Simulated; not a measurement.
# Mn2N2, PBE +U: a self-consistent calculation at fixed positions

Program: an electronic-structure code (development build), plane waves with its own PAW datasets. The cell is a known structure type with other elements put in, at an estimated volume. It was generated, and needn't be a real material.

## Input

Lengths are in Å, energies in eV and positions fractional. Keys for the starting density, mixing and convergence are left out.

```yaml
crystal:
  lattice:
    - [4.24598659, 2.1229933, 2.1229933]
    - [2.1229933, 4.24598659, 2.1229933]
    - [2.1229933, 2.1229933, 4.24598659]
  atoms:
    - { symbol: Mn, position: [0.0, 0.0, 0.0], spin: 4.0 }
    - { symbol: Mn, position: [0.5, 0.5, 0.5], spin: 4.0 }
    - { symbol: "N", position: [0.25, 0.25, 0.25] }
    - { symbol: "N", position: [0.75, 0.75, 0.75] }
kpoints:
  mp_grid: { grid: [7, 7, 7], shift: [0.5, 0.5, 0.5] }
magnetization:
  spin_polarized: true
scf:
  occupations: { method: fermi_dirac }
hamiltonian:
  pseudopotentials: { kind: paw }
  xc: pbe
  hubbard:
    projectors: all-electron-ortho-atomic
    sites: [{ species: Mn, l: d, u_eff: 3.63 }]
basis:
  ecutwfc: 420
```

## Result

- Free energy: -8562.7100 eV per cell, -2140.6775 eV per atom (its zero depends on the PAW datasets)
- Energy extrapolated to zero smearing: -8562.6934 eV per cell
- Valence electrons: 40
- k-points at the start of the run: 44
- Spin: collinear
- Total spin moment of the cell: about 8.0 μB

Electrons near each atom are the smooth valence density's integral over a sphere (radii in Å: Mn 1.40, N 1.02). The spheres may overlap, only waves up to 11 Å⁻¹ are summed, and the values aren't ionic charges. The spin moments are the program's own, from other spheres that don't overlap.

| Atom | Electrons | Spin moment, μB |
|---|---|---|
| Mn 1 | 14.73 | 3.70 |
| Mn 2 | 14.73 | 3.70 |
| N 3 | 4.94 | -0.16 |
| N 4 | 4.94 | -0.16 |

Long-wave Fourier components of the smooth valence density, as its integral over the cell times exp(-iG·r), in electrons:

| h k l | d, Å | Re | Im |
|---|---|---|---|
| 2 2 2 | 2.451 | 12.3 | 0.00 |
| 0 1 1 | 2.451 | 12.3 | 0.00 |
| 1 0 1 | 2.451 | 12.3 | 0.00 |
| 1 1 0 | 2.451 | 12.3 | 0.00 |
| 1 1 2 | 2.123 | 20.5 | 0.00 |
| 1 2 1 | 2.123 | 20.5 | 0.00 |
| 2 1 1 | 2.123 | 20.5 | 0.00 |
| 3 2 3 | 1.501 | 12.5 | 0.00 |
| 2 3 3 | 1.501 | 12.5 | 0.00 |
| 3 3 2 | 1.501 | 12.5 | 0.00 |
| 0 1 -1 | 1.501 | 12.5 | 0.00 |
| 1 0 -1 | 1.501 | 12.5 | 0.00 |
| 1 -1 0 | 1.501 | 12.5 | 0.00 |
| 3 3 4 | 1.280 | 6.75 | 0.00 |

This state isn't known to be the ground state.
